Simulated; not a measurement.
# Pr2Rh2BeC, PBE: a self-consistent calculation at fixed positions

Program: an electronic-structure code (development build), plane waves with its own PAW datasets. The cell is a known structure type with other elements put in, then strained and with its atoms displaced. It was generated, and needn't be a real material.

## Input

Lengths are in Å, energies in eV and positions fractional. Keys for the starting density, mixing and convergence are left out.

```yaml
crystal:
  lattice:
    - [-1.837487, 3.167887, 4.117918]
    - [4.029774, -0.009145, 0.171969]
    - [1.823942, 3.213663, -4.155894]
  atoms:
    - { symbol: Pr, position: [0.178536, 0.689701, 0.815091] }
    - { symbol: Pr, position: [0.808042, 0.309489, 0.200731] }
    - { symbol: Rh, position: [0.281734, 0.987953, 0.274765] }
    - { symbol: Rh, position: [0.715325, 0.010938, 0.689924] }
    - { symbol: Be, position: [0.508263, 0.509992, 0.488154] }
    - { symbol: C, position: [0.995854, 0.993227, 0.006049] }
kpoints:
  mp_grid: { grid: [4, 5, 4], shift: [0.5, 0.0, 0.0] }
magnetization:
  spin_polarized: true
scf:
  occupations: { method: cold, width: 0.2211 }
hamiltonian:
  pseudopotentials: { kind: paw }
  xc: pbe
basis:
  ecutwfc: 420
```

## Result

- Free energy: -27020.3341 eV per cell, -4503.3890 eV per atom (its zero depends on the PAW datasets)
- Energy extrapolated to zero smearing: -27020.3206 eV per cell
- Valence electrons: 66
- k-points at the start of the run: 40
- Spin: collinear
- Total spin moment of the cell: about 4.4 μB

Electrons near each atom are the smooth valence density's integral over a sphere (radii in Å: Pr 1.40, Rh 1.40, Be 1.31, C 1.06). The spheres may overlap, only waves up to 11 Å⁻¹ are summed, and the values aren't ionic charges. The spin moments are the program's own, from other spheres that don't overlap.

| Atom | Electrons | Spin moment, μB |
|---|---|---|
| Pr 1 | 10.55 | 1.92 |
| Pr 2 | 10.57 | 1.91 |
| Rh 3 | 16.81 | 0.00 |
| Rh 4 | 16.63 | -0.03 |
| Be 5 | 1.90 | 0.01 |
| C 6 | 4.21 | 0.00 |

Long-wave Fourier components of the smooth valence density, as its integral over the cell times exp(-iG·r), in electrons:

| h k l | d, Å | Re | Im |
|---|---|---|---|
| 0 0 1 | 5.116 | 1.08 | -1.40 |
| 1 0 0 | 5.056 | 3.48 | 0.44 |
| 1 0 -1 | 4.211 | 19.0 | -3.76 |
| 0 1 0 | 3.755 | 21.6 | 0.25 |
| 1 -1 -1 | 3.511 | 20.6 | -2.92 |
| 1 -1 0 | 3.406 | -16.4 | -0.60 |
| 0 1 1 | 3.395 | -14.3 | 0.13 |
| 1 0 1 | 3.191 | -4.43 | -2.53 |
| 0 1 -1 | 2.757 | 3.40 | 1.22 |
| 1 1 0 | 2.733 | 6.84 | 0.39 |
| 1 0 -2 | 2.581 | -12.0 | 0.37 |
| 1 -1 -2 | 2.561 | 4.12 | 1.93 |
| 2 0 -1 | 2.558 | -9.02 | -0.59 |
| 0 0 2 | 2.558 | -19.7 | -2.98 |

This state isn't known to be the ground state. An open f shell has many self-consistent states, and a run often ends in a higher one.
